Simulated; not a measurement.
# Cu2TmGe2, PBE: a self-consistent calculation at fixed positions

Program: an electronic-structure code (development build), plane waves with its own PAW datasets. The cell matches entry 1533159 of the Crystallography Open Database, at 0.971 times its volume per atom.

## Input

Lengths are in Å, energies in eV and positions fractional. Keys for the starting density, mixing and convergence are left out.

```yaml
crystal:
  lattice:
    - [-1.97646847, 1.97646847, 5.11427979]
    - [1.97646847, -1.97646847, 5.11427979]
    - [1.97646847, 1.97646847, -5.11427979]
  atoms:
    - { symbol: Cu, position: [0.3823, 0.3823, 0.0], spin: 1.0 }
    - { symbol: Cu, position: [0.6177, 0.6177, 0.0], spin: 1.0 }
    - { symbol: Tm, position: [0.0, 0.0, 0.0], spin: 2.0 }
    - { symbol: Ge, position: [0.75, 0.25, 0.5] }
    - { symbol: Ge, position: [0.25, 0.75, 0.5] }
kpoints:
  mp_grid: { grid: [5, 5, 6], shift: [0.0, 0.0, 0.5] }
magnetization:
  spin_polarized: true
scf:
  occupations: { method: fermi_dirac }
hamiltonian:
  pseudopotentials: { kind: paw }
  xc: pbe
basis:
  ecutwfc: 420
```

## Result

- Free energy: -34753.2377 eV per cell, -6950.6475 eV per atom (its zero depends on the PAW datasets)
- Energy extrapolated to zero smearing: -34753.1171 eV per cell
- Valence electrons: 89
- k-points at the start of the run: 75 (the crystal's symmetry wasn't imposed)
- Spin: collinear
- Total spin moment of the cell: about 1.4 μB

Electrons near each atom are the smooth valence density's integral over a sphere (radii in Å: Cu 1.40, Tm 1.40, Ge 1.40). The spheres may overlap, only waves up to 11 Å⁻¹ are summed, and the values aren't ionic charges. The spin moments are the program's own, from other spheres that don't overlap.

| Atom | Electrons | Spin moment, μB |
|---|---|---|
| Cu 1 | 18.92 | 0.00 |
| Cu 2 | 18.92 | 0.00 |
| Tm 3 | 20.81 | 1.38 |
| Ge 4 | 13.20 | 0.00 |
| Ge 5 | 13.20 | 0.00 |

Long-wave Fourier components of the smooth valence density, as its integral over the cell times exp(-iG·r), in electrons:

| h k l | d, Å | Re | Im |
|---|---|---|---|
| 1 1 -1 | 5.114 | -1.23 | 0.00 |
| 0 1 -1 | 3.687 | -5.90 | 0.00 |
| 1 0 -1 | 3.687 | -5.90 | 0.00 |
| 1 0 0 | 3.687 | -5.91 | 0.00 |
| 0 1 0 | 3.687 | -5.90 | 0.00 |
| 0 0 1 | 2.795 | 24.6 | 0.00 |
| 1 -1 0 | 2.795 | 24.6 | 0.00 |
| 2 1 -2 | 2.582 | 30.6 | 0.00 |
| 1 2 -2 | 2.582 | 30.6 | 0.00 |
| 2 1 -1 | 2.582 | 30.6 | 0.00 |
| 1 2 -1 | 2.582 | 30.6 | 0.00 |
| 2 2 -2 | 2.557 | 5.31 | 0.00 |
| 1 1 -2 | 2.453 | 33.2 | 0.00 |
| 2 0 -1 | 2.453 | 33.2 | 0.00 |

This state isn't known to be the ground state. An open f shell has many self-consistent states, and a run often ends in a higher one.
